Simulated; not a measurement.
# Sn5Ti5Pt5, PBE: a self-consistent calculation at fixed positions

Program: an electronic-structure code (development build), plane waves with its own PAW datasets. The cell is a slab in vacuum. It was generated, and needn't be a real material.

## Input

Lengths are in Å, energies in eV and positions fractional. Keys for the starting density, mixing and convergence are left out.

```yaml
crystal:
  lattice:
    - [4.272863, 0.0, 0.0]
    - [-2.170548, -3.750138, 0.0]
    - [0.0, 0.0, 25.984351]
  atoms:
    - { symbol: Sn, position: [0.741596, 0.242455, 0.101637] }
    - { symbol: Sn, position: [0.108197, 0.913295, 0.24056] }
    - { symbol: Sn, position: [0.44338, 0.569006, 0.377248] }
    - { symbol: Sn, position: [0.768651, 0.216883, 0.514331] }
    - { symbol: Sn, position: [0.136168, 0.908377, 0.653257] }
    - { symbol: Ti, position: [0.109022, 0.933425, 0.035206] }
    - { symbol: Ti, position: [0.428072, 0.56416, 0.167] }
    - { symbol: Ti, position: [0.753024, 0.226066, 0.309392] }
    - { symbol: Ti, position: [0.095522, 0.898988, 0.443401] }
    - { symbol: Ti, position: [0.444884, 0.566142, 0.585228] }
    - { symbol: Pt, position: [0.41971, 0.575688, 0.069576] }
    - { symbol: Pt, position: [0.750718, 0.247577, 0.208358] }
    - { symbol: Pt, position: [0.11846, 0.921431, 0.34373] }
    - { symbol: Pt, position: [0.424056, 0.548369, 0.480263] }
    - { symbol: Pt, position: [0.758229, 0.23307, 0.61888] }
kpoints:
  mp_grid: { grid: [5, 5, 1], shift: [0.0, 0.0, 0.0] }
magnetization:
  spin_polarized: false
scf:
  occupations: { method: gaussian, width: 0.0181 }
  lower_state_search: "off"
hamiltonian:
  pseudopotentials: { kind: paw }
  xc: pbe
basis:
  ecutwfc: 420
```

## Result

- Free energy: -105242.5701 eV per cell, -7016.1713 eV per atom (its zero depends on the PAW datasets)
- Energy extrapolated to zero smearing: -105242.5696 eV per cell
- Valence electrons: 220
- k-points at the start of the run: 13
- Spin: not polarised

Electrons near each atom are the smooth valence density's integral over a sphere (radii in Å: Sn 1.40, Ti 1.40, Pt 1.40). The spheres may overlap, only waves up to 11 Å⁻¹ are summed, and the values aren't ionic charges.

| Atom | Electrons |
|---|---|
| Sn 1 | 12.57 |
| Sn 2 | 12.56 |
| Sn 3 | 12.59 |
| Sn 4 | 12.52 |
| Sn 5 | 12.40 |
| Ti 6 | 10.74 |
| Ti 7 | 10.92 |
| Ti 8 | 10.97 |
| Ti 9 | 10.94 |
| Ti 10 | 10.91 |
| Pt 11 | 17.31 |
| Pt 12 | 17.32 |
| Pt 13 | 17.39 |
| Pt 14 | 17.33 |
| Pt 15 | 17.27 |

Long-wave Fourier components of the smooth valence density, as the integral over the cell of the density times exp(-iG·r), in electrons:

| h k l | d, Å | Re | Im |
|---|---|---|---|
| 0 0 1 | 25.984 | -47.9 | -71.0 |
| 0 0 2 | 12.992 | 17.6 | -45.0 |
| 0 0 3 | 8.662 | 8.51 | -3.45 |
| 0 0 4 | 6.496 | -18.1 | -15.7 |
| 0 0 5 | 5.197 | 3.12 | -30.7 |
| 0 0 6 | 4.331 | 10.2 | -4.47 |
| 0 1 0 | 3.750 | -0.82 | -7.92 |
| 1 -1 0 | 3.727 | -2.54 | -0.48 |
| 0 0 7 | 3.712 | -57.1 | -30.2 |
| 0 1 1 | 3.712 | -2.81 | 0.17 |
| 0 1 -1 | 3.712 | -0.43 | 1.12 |
| 1 0 0 | 3.698 | -9.25 | -0.71 |
| 1 -1 1 | 3.689 | -4.41 | -0.72 |
| 1 -1 -1 | 3.689 | 1.65 | 2.45 |

This state isn't known to be the ground state.
